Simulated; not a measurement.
# Zr4Si2, r2SCAN: a self-consistent calculation at fixed positions

Program: an electronic-structure code (development build), plane waves with its own PAW datasets. The cell is strained, with displaced atoms. It was generated, and needn't be a real material.

## Input

Lengths are in Å, energies in eV and positions fractional. Keys for the starting density, mixing and convergence are left out.

```yaml
crystal:
  lattice:
    - [0.105673, -0.028184, 5.104276]
    - [3.130559, -3.208841, 2.635724]
    - [3.180756, 3.364711, -2.50375]
  atoms:
    - { symbol: Zr, position: [0.621673, 0.504143, 0.800025] }
    - { symbol: Zr, position: [0.175648, 0.150521, 0.482791] }
    - { symbol: Zr, position: [0.344075, 0.483062, 0.172577] }
    - { symbol: Zr, position: [0.827126, 0.824971, 0.471255] }
    - { symbol: Si, position: [0.248687, 0.989922, 0.030223] }
    - { symbol: Si, position: [0.725552, 0.005987, 0.006616] }
kpoints:
  mp_grid: { grid: [5, 4, 4], shift: [0.0, 0.5, 0.5] }
magnetization:
  spin_polarized: false
scf:
  occupations: { method: cold, width: 0.0286 }
  lower_state_search: "off"
hamiltonian:
  pseudopotentials: { kind: paw }
  xc: r2scan
basis:
  ecutwfc: 500
```

## Result

- Free energy: -18061.4600 eV per cell, -3010.2433 eV per atom (its zero depends on the PAW datasets)
- Energy extrapolated to zero smearing: -18061.4601 eV per cell
- Valence electrons: 56
- k-points at the start of the run: 40
- Spin: not polarised

Electrons near each atom are the smooth valence density's integral over a sphere (radii in Å: Zr 1.40, Si 1.40). The spheres may overlap, only waves up to 11 Å⁻¹ are summed, and the values aren't ionic charges.

| Atom | Electrons |
|---|---|
| Zr 1 | 10.20 |
| Zr 2 | 10.30 |
| Zr 3 | 10.32 |
| Zr 4 | 10.25 |
| Si 5 | 3.99 |
| Si 6 | 3.96 |

Long-wave Fourier components of the smooth valence density, as its integral over the cell times exp(-iG·r), in electrons:

| h k l | d, Å | Re | Im |
|---|---|---|---|
| 0 0 1 | 4.652 | -5.69 | -2.58 |
| 0 1 0 | 4.431 | -3.52 | 0.05 |
| 1 1 0 | 4.049 | 0.96 | 0.83 |
| 1 1 -1 | 4.046 | -0.18 | -1.04 |
| 1 0 0 | 3.998 | -3.20 | -1.22 |
| 1 0 -1 | 3.886 | -0.46 | 1.31 |
| 0 1 -1 | 3.270 | -8.75 | 1.09 |
| 0 1 1 | 3.151 | -9.12 | -2.39 |
| 1 0 1 | 2.571 | -13.3 | -2.29 |
| 1 1 1 | 2.554 | 14.0 | 3.26 |
| 1 1 -2 | 2.552 | -13.5 | 1.21 |
| 2 1 -1 | 2.550 | 17.4 | 0.36 |
| 1 2 -1 | 2.517 | 14.7 | 0.55 |
| 1 2 0 | 2.490 | -13.9 | -2.25 |

This state isn't known to be the ground state.
